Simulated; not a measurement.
# Ag2K2F7, a composed functional: a self-consistent calculation at fixed positions

Program: an electronic-structure code (development build), plane waves with its own PAW datasets. The cell is a crystal's, with a point defect. It was generated, and needn't be a real material.

## Input

Lengths are in Å, energies in eV and positions fractional. Keys for the starting density, mixing and convergence are left out.

```yaml
crystal:
  lattice:
    - [-0.017416, 5.586332, 0.094868]
    - [5.758738, -0.017416, 0.040864]
    - [2.832048, 2.694815, -5.459431]
  atoms:
    - { symbol: Ag, position: [0.502927, 0.009959, 0.996918] }
    - { symbol: Ag, position: [0.022633, 0.52888, 0.962409] }
    - { symbol: K, position: [0.242172, 0.275777, 0.513638] }
    - { symbol: K, position: [0.738288, 0.731769, 0.534091] }
    - { symbol: F, position: [0.784482, 0.296026, 0.740052] }
    - { symbol: F, position: [0.290789, 0.480355, 0.804958] }
    - { symbol: F, position: [0.41916, 0.946076, 0.80428] }
    - { symbol: F, position: [0.926212, 0.777468, 0.768578] }
    - { symbol: F, position: [0.743935, 0.553558, 0.202169] }
    - { symbol: F, position: [0.2501, 0.692776, 0.219413] }
    - { symbol: F, position: [0.004062, 0.219338, 0.268913] }
kpoints:
  mp_grid: { grid: [4, 4, 3], shift: [0.5, 0.5, 0.0] }
magnetization:
  spin_polarized: false
scf:
  occupations: { method: fermi_dirac }
  lower_state_search: "off"
hamiltonian:
  pseudopotentials: { kind: paw }
  xc: { exchange: rpw86, correlation: pbe }
basis:
  ecutwfc: 420
```

## Result

- Free energy: -24084.1902 eV per cell, -2189.4718 eV per atom (its zero depends on the PAW datasets)
- Energy extrapolated to zero smearing: -24084.1215 eV per cell
- Valence electrons: 105
- k-points at the start of the run: 24
- Spin: not polarised

Electrons near each atom are the smooth valence density's integral over a sphere (radii in Å: Ag 1.40, K 1.40, F 0.96). The spheres may overlap, only waves up to 11 Å⁻¹ are summed, and the values aren't ionic charges.

| Atom | Electrons |
|---|---|
| Ag 1 | 19.01 |
| Ag 2 | 20.26 |
| K 3 | 7.91 |
| K 4 | 7.94 |
| F 5 | 6.74 |
| F 6 | 7.08 |
| F 7 | 6.87 |
| F 8 | 6.82 |
| F 9 | 6.75 |
| F 10 | 6.72 |
| F 11 | 6.65 |

Long-wave Fourier components of the smooth valence density, as its integral over the cell times exp(-iG·r), in electrons:

| h k l | d, Å | Re | Im |
|---|---|---|---|
| 0 0 1 | 5.525 | 25.1 | 12.4 |
| 0 1 0 | 5.136 | -9.88 | 5.27 |
| 0 1 1 | 5.077 | -0.79 | 8.37 |
| 1 0 0 | 5.052 | 5.78 | -2.26 |
| 1 0 1 | 4.918 | -4.41 | -7.01 |
| 1 -1 0 | 4.022 | -25.3 | 1.56 |
| 1 1 1 | 3.996 | -31.7 | -2.90 |
| 1 1 0 | 3.291 | -31.5 | -0.29 |
| 1 -1 -1 | 3.273 | -41.0 | 2.47 |
| 1 -1 1 | 3.230 | -33.8 | -8.23 |
| 1 1 2 | 3.187 | -45.1 | 2.35 |
| 0 1 -1 | 3.123 | 1.02 | 2.91 |
| 1 0 -1 | 3.123 | -1.94 | -1.11 |
| 0 1 2 | 3.083 | 8.13 | -1.81 |

This state isn't known to be the ground state.
